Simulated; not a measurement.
# Si2Er2, PBE: a self-consistent calculation at fixed positions

Program: an electronic-structure code (development build), plane waves with its own PAW datasets. The cell is strained, with displaced atoms. It was generated, and needn't be a real material.

## Input

Lengths are in Å, energies in eV and positions fractional. Keys for the starting density, mixing and convergence are left out.

```yaml
crystal:
  lattice:
    - [4.347373, -0.075139, -0.231226]
    - [2.266406, -5.226331, 0.052783]
    - [0.208296, 0.122934, -3.904894]
  atoms:
    - { symbol: Si, position: [0.405225, 0.152532, 0.69521] }
    - { symbol: Si, position: [0.60736, 0.80404, 0.221947] }
    - { symbol: Er, position: [0.118838, 0.696034, 0.744133] }
    - { symbol: Er, position: [0.849527, 0.269967, 0.29083] }
kpoints:
  mp_grid: { grid: [5, 4, 5], shift: [0.0, 0.0, 0.5] }
magnetization:
  spin_polarized: false
scf:
  occupations: { method: fermi_dirac }
  lower_state_search: "off"
hamiltonian:
  pseudopotentials: { kind: paw }
  xc: pbe
basis:
  ecutwfc: 420
```

## Result

- Free energy: -25445.6805 eV per cell, -6361.4201 eV per atom (its zero depends on the PAW datasets)
- Energy extrapolated to zero smearing: -25445.1358 eV per cell
- Valence electrons: 52
- k-points at the start of the run: 51
- Spin: not polarised

Electrons near each atom are the smooth valence density's integral over a sphere (radii in Å: Si 1.40, Er 1.40). The spheres may overlap, only waves up to 11 Å⁻¹ are summed, and the values aren't ionic charges.

| Atom | Electrons |
|---|---|
| Si 1 | 3.38 |
| Si 2 | 3.39 |
| Er 3 | 20.09 |
| Er 4 | 20.08 |

Long-wave Fourier components of the smooth valence density, as its integral over the cell times exp(-iG·r), in electrons:

| h k l | d, Å | Re | Im |
|---|---|---|---|
| 0 1 0 | 5.178 | -6.13 | -0.59 |
| 1 1 0 | 4.050 | 15.6 | 3.71 |
| 1 0 0 | 3.936 | 19.1 | 2.37 |
| 0 0 1 | 3.882 | -5.20 | 0.45 |
| 0 1 -1 | 3.211 | 27.0 | 6.84 |
| 0 1 1 | 3.011 | -25.3 | 0.90 |
| 1 0 1 | 2.952 | 19.9 | 0.15 |
| 1 1 1 | 2.914 | -26.1 | -2.72 |
| 1 2 0 | 2.753 | -24.2 | -7.85 |
| 1 1 -1 | 2.703 | 19.4 | 5.92 |
| 1 -1 0 | 2.647 | -23.2 | 0.13 |
| 1 0 -1 | 2.607 | -22.2 | -4.32 |
| 0 2 0 | 2.589 | -23.8 | -5.20 |
| 1 -1 1 | 2.317 | 14.7 | -1.61 |

This state isn't known to be the ground state.
